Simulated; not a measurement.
# Na6Bi2, a composed functional: a self-consistent calculation at fixed positions

Program: an electronic-structure code (development build), plane waves with its own PAW datasets. The cell is a crystal's, with a point defect. It was generated, and needn't be a real material.

## Input

Lengths are in Å, energies in eV and positions fractional. Keys for the starting density, mixing and convergence are left out.

```yaml
crystal:
  lattice:
    - [5.509646, -0.003867, 0.001091]
    - [-2.758172, 4.778207, -0.000243]
    - [0.001933, 0.00062, 9.775081]
  atoms:
    - { symbol: Na, position: [0.337463, 0.670442, 0.239363] }
    - { symbol: Bi, position: [0.674228, 0.332098, 0.744462] }
    - { symbol: Na, position: [0.992947, 0.006283, 0.262661] }
    - { symbol: Bi, position: [0.989254, 0.006509, 0.746305] }
    - { symbol: Na, position: [0.326131, 0.673693, 0.575131] }
    - { symbol: Na, position: [0.685732, 0.356692, 0.092275] }
    - { symbol: Na, position: [0.347272, 0.67443, 0.933976] }
    - { symbol: Na, position: [0.67665, 0.32533, 0.415133] }
kpoints:
  mp_grid: { grid: [2, 2, 1], shift: [0, 0, 0] }
magnetization:
  spin_polarized: false
scf:
  occupations: { method: fermi_dirac }
hamiltonian:
  pseudopotentials: { kind: paw }
  xc: { preset: r2scan0, exx: 0.302 }
basis:
  ecutwfc: 500
```

## Result

The hybrid ran on the mesh above. Its free energy and density were then corrected to a 4×4×2 mesh, by adding the change that an r2SCAN run showed between the two meshes.

- Free energy: -33746.2511 eV per cell, -4218.2814 eV per atom (its zero depends on the PAW datasets)
- Valence electrons: 84
- k-points at the start of the run: 4
- Spin: not polarised

Electrons near each atom are the smooth valence density's integral over a sphere (radii in Å: Na 1.40, Bi 1.40). The spheres may overlap, only waves up to 11 Å⁻¹ are summed, and the values aren't ionic charges.

| Atom | Electrons |
|---|---|
| Na 1 | 8.32 |
| Bi 2 | 12.86 |
| Na 3 | 8.26 |
| Bi 4 | 12.78 |
| Na 5 | 8.20 |
| Na 6 | 8.25 |
| Na 7 | 8.20 |
| Na 8 | 8.25 |

Long-wave Fourier components of the smooth valence density, as its integral over the cell times exp(-iG·r), in electrons:

| h k l | d, Å | Re | Im |
|---|---|---|---|
| 0 0 1 | 9.775 | -0.92 | 9.09 |
| 0 0 2 | 4.888 | -21.7 | -2.02 |
| 0 1 0 | 4.776 | -5.51 | -3.27 |
| 1 -1 0 | 4.776 | -7.26 | -0.94 |
| 1 0 0 | 4.770 | -4.51 | 5.64 |
| 0 1 1 | 4.292 | 1.86 | 4.67 |
| 1 -1 1 | 4.291 | 3.42 | 2.86 |
| 0 1 -1 | 4.291 | -5.64 | -1.08 |
| 1 -1 -1 | 4.290 | -2.18 | -0.96 |
| 1 0 1 | 4.287 | -5.05 | 1.73 |
| 1 0 -1 | 4.286 | 2.30 | -2.75 |
| 1 -1 2 | 3.416 | -15.5 | 4.04 |
| 0 1 2 | 3.416 | -14.1 | 7.82 |
| 0 1 -2 | 3.416 | -16.4 | 2.10 |

This state isn't known to be the ground state.
